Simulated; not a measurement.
# Sc4Ru4, LDA: a self-consistent calculation at fixed positions

Program: an electronic-structure code (development build), plane waves with its own PAW datasets. The cell is strained, with displaced atoms. It was generated, and needn't be a real material.

## Input

Lengths are in Å, energies in eV and positions fractional. Keys for the starting density, mixing and convergence are left out.

```yaml
crystal:
  lattice:
    - [3.221167, 3.154796, -3.058838]
    - [-3.082763, 3.038604, 3.08105]
    - [3.153885, 0.080308, 3.071864]
  atoms:
    - { symbol: Sc, position: [0.249666, 0.249308, 0.504473] }
    - { symbol: Sc, position: [0.764124, 0.767451, 0.493454] }
    - { symbol: Sc, position: [0.504652, 0.00408, 0.997337] }
    - { symbol: Sc, position: [0.007443, 0.494076, 0.000505] }
    - { symbol: Ru, position: [0.007777, 0.001118, 0.993084] }
    - { symbol: Ru, position: [0.506093, 0.503572, 0.993841] }
    - { symbol: Ru, position: [0.754125, 0.255211, 0.494901] }
    - { symbol: Ru, position: [0.244187, 0.741926, 0.496806] }
kpoints:
  mp_grid: { grid: [4, 4, 4], shift: [0.0, 0.5, 0.0] }
magnetization:
  spin_polarized: false
scf:
  occupations: { method: fermi_dirac, width: 0.1223 }
  lower_state_search: "off"
hamiltonian:
  pseudopotentials: { kind: paw }
  xc: lda
basis:
  ecutwfc: 420
```

## Result

- Free energy: -31393.4931 eV per cell, -3924.1866 eV per atom (its zero depends on the PAW datasets)
- Energy extrapolated to zero smearing: -31393.3455 eV per cell
- Valence electrons: 108
- k-points at the start of the run: 32
- Spin: not polarised

Electrons near each atom are the smooth valence density's integral over a sphere (radii in Å: Sc 1.40, Ru 1.40). The spheres may overlap, only waves up to 11 Å⁻¹ are summed, and the values aren't ionic charges.

| Atom | Electrons |
|---|---|
| Sc 1 | 10.15 |
| Sc 2 | 10.14 |
| Sc 3 | 10.11 |
| Sc 4 | 10.16 |
| Ru 5 | 15.39 |
| Ru 6 | 15.34 |
| Ru 7 | 15.37 |
| Ru 8 | 15.36 |

Long-wave Fourier components of the smooth valence density, as its integral over the cell times exp(-iG·r), in electrons:

| h k l | d, Å | Re | Im |
|---|---|---|---|
| 1 0 0 | 5.124 | 1.64 | -0.33 |
| 0 1 0 | 5.001 | -0.10 | -0.41 |
| 0 0 1 | 4.399 | 0.00 | 0.38 |
| 1 -1 0 | 4.397 | 0.02 | 0.25 |
| 1 0 1 | 3.414 | -0.71 | -0.34 |
| 0 1 1 | 3.327 | 0.44 | -0.05 |
| 0 1 -1 | 3.279 | -0.26 | -0.40 |
| 1 0 -1 | 3.266 | -1.89 | -0.08 |
| 1 -1 1 | 3.151 | 13.9 | 0.99 |
| 1 1 0 | 3.094 | 13.7 | 0.81 |
| 1 -1 -1 | 3.071 | 13.5 | -1.36 |
| 2 -1 0 | 2.676 | 0.04 | 0.23 |
| 1 -2 0 | 2.623 | 1.61 | -1.12 |
| 1 1 1 | 2.575 | -0.02 | -1.66 |

This state isn't known to be the ground state.
